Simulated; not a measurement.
# C2Cl6F6Si2, a composed functional: a self-consistent calculation at fixed positions

Program: an electronic-structure code (development build), plane waves with its own PAW datasets. The cell is strained, with displaced atoms. It was generated, and needn't be a real material.

## Input

Lengths are in Å, energies in eV and positions fractional. Keys for the starting density, mixing and convergence are left out.

```yaml
crystal:
  lattice:
    - [5.900298, 4.754666, 0.006825]
    - [5.895944, -4.749263, 0.003257]
    - [0.293978, -0.002228, -6.294791]
  atoms:
    - { symbol: C, position: [0.352934, 0.356837, 0.250991] }
    - { symbol: C, position: [0.635633, 0.652443, 0.750409] }
    - { symbol: Cl, position: [0.306515, 0.957279, 0.214993] }
    - { symbol: Cl, position: [0.06052, 0.697223, 0.811659] }
    - { symbol: Cl, position: [0.688727, 0.050479, 0.807243] }
    - { symbol: Cl, position: [0.94878, 0.297207, 0.197402] }
    - { symbol: F, position: [0.354612, 0.365365, 0.017062] }
    - { symbol: F, position: [0.635012, 0.634455, 0.974604] }
    - { symbol: Cl, position: [0.173717, 0.167704, 0.613273] }
    - { symbol: Cl, position: [0.819382, 0.821905, 0.344241] }
    - { symbol: Si, position: [0.193789, 0.185464, 0.312244] }
    - { symbol: Si, position: [0.807505, 0.806401, 0.681228] }
    - { symbol: F, position: [0.508872, 0.273232, 0.310453] }
    - { symbol: F, position: [0.708852, 0.484891, 0.666805] }
    - { symbol: F, position: [0.476347, 0.704715, 0.695741] }
    - { symbol: F, position: [0.282311, 0.519516, 0.319115] }
kpoints:
  mp_grid: { grid: [3, 3, 3], shift: [0.0, 0.5, 0.5] }
magnetization:
  spin_polarized: false
scf:
  occupations: { method: fermi_dirac }
  lower_state_search: "off"
hamiltonian:
  pseudopotentials: { kind: paw }
  xc: { exchange: { slater: 0.77, rpbe: 0.23 }, correlation: pbe }
basis:
  ecutwfc: 420
```

## Result

- Free energy: -12672.6257 eV per cell, -792.0391 eV per atom (its zero depends on the PAW datasets)
- Energy extrapolated to zero smearing: -12672.6257 eV per cell
- Valence electrons: 100
- k-points at the start of the run: 14
- Spin: not polarised

Electrons near each atom are the smooth valence density's integral over a sphere (radii in Å: C 1.06, Cl 1.28, F 0.96, Si 1.40). The spheres may overlap, only waves up to 11 Å⁻¹ are summed, and the values aren't ionic charges.

| Atom | Electrons |
|---|---|
| C 1 | 5.59 |
| C 2 | 5.65 |
| Cl 3 | 6.39 |
| Cl 4 | 6.19 |
| Cl 5 | 6.23 |
| Cl 6 | 6.27 |
| F 7 | 6.72 |
| F 8 | 6.76 |
| Cl 9 | 6.38 |
| Cl 10 | 6.19 |
| Si 11 | 5.12 |
| Si 12 | 4.11 |
| F 13 | 6.90 |
| F 14 | 6.79 |
| F 15 | 6.94 |
| F 16 | 6.85 |

Long-wave Fourier components of the smooth valence density, as its integral over the cell times exp(-iG·r), in electrons:

| h k l | d, Å | Re | Im |
|---|---|---|---|
| 1 0 0 | 7.401 | -14.3 | -1.44 |
| 0 1 0 | 7.394 | -13.1 | -0.12 |
| 0 0 1 | 6.295 | -0.20 | -1.35 |
| 1 1 0 | 5.892 | -6.67 | -0.04 |
| 0 1 1 | 4.864 | -23.6 | -0.45 |
| 1 0 1 | 4.863 | -22.1 | -0.56 |
| 1 -1 0 | 4.752 | 23.4 | 0.61 |
| 1 0 -1 | 4.730 | 14.8 | 1.98 |
| 0 1 -1 | 4.725 | 15.7 | 2.37 |
| 1 1 1 | 4.404 | 12.6 | 4.51 |
| 1 1 -1 | 4.207 | -13.1 | -0.49 |
| 1 -1 -1 | 3.794 | 0.66 | 1.86 |
| 1 -1 1 | 3.791 | -0.88 | 1.17 |
| 2 0 0 | 3.701 | -9.96 | -0.61 |

This state isn't known to be the ground state.
